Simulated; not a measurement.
# F3Gd, revPBE0: a self-consistent calculation at fixed positions

Program: an electronic-structure code (development build), plane waves with its own PAW datasets. The cell is a known structure type with other elements put in, then strained and with its atoms displaced. It was generated, and needn't be a real material.

## Input

Lengths are in Å, energies in eV and positions fractional. Keys for the starting density, mixing and convergence are left out.

```yaml
crystal:
  lattice:
    - [4.299905, -0.055713, 0.010637]
    - [-0.055713, 4.282703, -0.02446]
    - [0.010637, -0.02446, 4.309437]
  atoms:
    - { symbol: F, position: [0.46719, 0.936184, 0.946647] }
    - { symbol: F, position: [0.042501, 0.508075, 0.018849] }
    - { symbol: F, position: [0.008373, 0.061614, 0.491959] }
    - { symbol: Gd, position: [0.955133, 0.002137, 0.01742], spin: 7.0 }
kpoints:
  mp_grid: { grid: [3, 3, 3], shift: [0, 0, 0] }
magnetization:
  spin_polarized: true
scf:
  occupations: { method: fermi_dirac }
hamiltonian:
  pseudopotentials: { kind: paw }
  xc: revpbe0
basis:
  ecutwfc: 420
```

## Result

The hybrid ran on the mesh above. Its free energy and density were then corrected to a 4×4×4 mesh, by adding the change that a revPBE run showed between the two meshes.

- Free energy: -11775.0813 eV per cell, -2943.7703 eV per atom (its zero depends on the PAW datasets)
- Valence electrons: 39
- k-points at the start of the run: 14
- Spin: collinear
- Total spin moment of the cell: about 7.0 μB

Electrons near each atom are the smooth valence density's integral over a sphere (radii in Å: F 0.96, Gd 1.40). The spheres may overlap, only waves up to 11 Å⁻¹ are summed, and the values aren't ionic charges. The spin moments are the program's own, from other spheres that don't overlap.

| Atom | Electrons | Spin moment, μB |
|---|---|---|
| F 1 | 6.80 | 0.00 |
| F 2 | 6.81 | 0.00 |
| F 3 | 6.81 | 0.00 |
| Gd 4 | 15.87 | 6.77 |

Long-wave Fourier components of the smooth valence density, as the integral over the cell of the density times exp(-iG·r), in electrons:

| h k l | d, Å | Re | Im |
|---|---|---|---|
| 0 0 1 | 4.309 | 19.0 | -0.39 |
| 1 0 0 | 4.299 | 18.9 | 0.28 |
| 0 1 0 | 4.281 | 18.5 | 0.23 |
| 1 -1 0 | 3.074 | 4.44 | 7.30 |
| 0 1 -1 | 3.054 | 5.45 | 3.40 |
| 1 0 1 | 3.051 | 5.17 | -3.18 |
| 1 0 -1 | 3.036 | 4.15 | 4.55 |
| 0 1 1 | 3.020 | 3.77 | 5.27 |
| 1 1 0 | 2.995 | 5.21 | -1.02 |
| 1 -1 1 | 2.516 | -5.54 | 0.71 |
| 1 -1 -1 | 2.489 | -5.87 | 5.05 |
| 1 1 -1 | 2.465 | -5.80 | 5.17 |
| 1 1 1 | 2.454 | -3.35 | 1.32 |
| 0 0 2 | 2.155 | 19.3 | 0.53 |

This state isn't known to be the ground state. The atoms' spin moments are those before the correction to the finer mesh.
